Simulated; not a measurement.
# Zn6Ge3La2, r2SCAN: a self-consistent calculation at fixed positions

Program: an electronic-structure code (development build), plane waves with its own PAW datasets. The cell is strained, with displaced atoms. It was generated, and needn't be a real material.

## Input

Lengths are in Å, energies in eV and positions fractional. Keys for the starting density, mixing and convergence are left out.

```yaml
crystal:
  lattice:
    - [7.662048, 0.036352, 0.041331]
    - [-3.799542, 6.626564, -0.049699]
    - [0.022248, -0.018046, 4.14427]
  atoms:
    - { symbol: Zn, position: [0.192877, 0.002723, 0.998116] }
    - { symbol: Zn, position: [0.818602, 0.810035, 0.999608] }
    - { symbol: Zn, position: [0.000911, 0.186705, 0.000295] }
    - { symbol: Ge, position: [0.377835, 0.998168, 0.485479] }
    - { symbol: Ge, position: [0.623633, 0.623133, 0.510847] }
    - { symbol: Ge, position: [0.003921, 0.383787, 0.486972] }
    - { symbol: La, position: [0.341965, 0.66545, 0.002745] }
    - { symbol: La, position: [0.667916, 0.32783, 0.991522] }
    - { symbol: Zn, position: [0.712041, 0.000984, 0.496147] }
    - { symbol: Zn, position: [0.284746, 0.286537, 0.503637] }
    - { symbol: Zn, position: [0.004163, 0.706776, 0.481081] }
kpoints:
  mp_grid: { grid: [3, 3, 4], shift: [0.0, 0.5, 0.0] }
magnetization:
  spin_polarized: false
scf:
  occupations: { method: fermi_dirac, width: 0.0171 }
  lower_state_search: "off"
hamiltonian:
  pseudopotentials: { kind: paw }
  xc: r2scan
basis:
  ecutwfc: 500
```

## Result

- Free energy: -45397.6541 eV per cell, -4127.0595 eV per atom (its zero depends on the PAW datasets)
- Energy extrapolated to zero smearing: -45397.6521 eV per cell
- Valence electrons: 136
- k-points at the start of the run: 19
- Spin: not polarised

Electrons near each atom are the smooth valence density's integral over a sphere (radii in Å: Zn 1.40, Ge 1.40, La 1.40). The spheres may overlap, only waves up to 11 Å⁻¹ are summed, and the values aren't ionic charges.

| Atom | Electrons |
|---|---|
| Zn 1 | 11.49 |
| Zn 2 | 11.47 |
| Zn 3 | 11.48 |
| Ge 4 | 13.24 |
| Ge 5 | 13.22 |
| Ge 6 | 13.23 |
| La 7 | 8.22 |
| La 8 | 8.22 |
| Zn 9 | 11.26 |
| Zn 10 | 11.26 |
| Zn 11 | 11.27 |

Long-wave Fourier components of the smooth valence density, as its integral over the cell times exp(-iG·r), in electrons:

| h k l | d, Å | Re | Im |
|---|---|---|---|
| 1 0 0 | 6.665 | 10.9 | -0.66 |
| 0 1 0 | 6.644 | 10.5 | 0.09 |
| 1 -1 0 | 6.610 | 10.1 | -0.03 |
| 0 0 1 | 4.144 | -21.5 | -2.02 |
| 1 1 0 | 3.851 | -17.5 | -14.3 |
| 2 -1 0 | 3.831 | -16.1 | 13.5 |
| 1 -2 0 | 3.819 | -16.3 | -14.3 |
| 1 -1 1 | 3.533 | 11.3 | 2.03 |
| 0 1 -1 | 3.530 | 11.0 | 0.35 |
| 1 0 1 | 3.527 | 9.67 | -1.51 |
| 1 0 -1 | 3.511 | 11.7 | 2.13 |
| 0 1 1 | 3.502 | 12.0 | -1.22 |
| 1 -1 -1 | 3.490 | 12.2 | -3.17 |
| 2 0 0 | 3.333 | -4.15 | -0.23 |

This state isn't known to be the ground state.
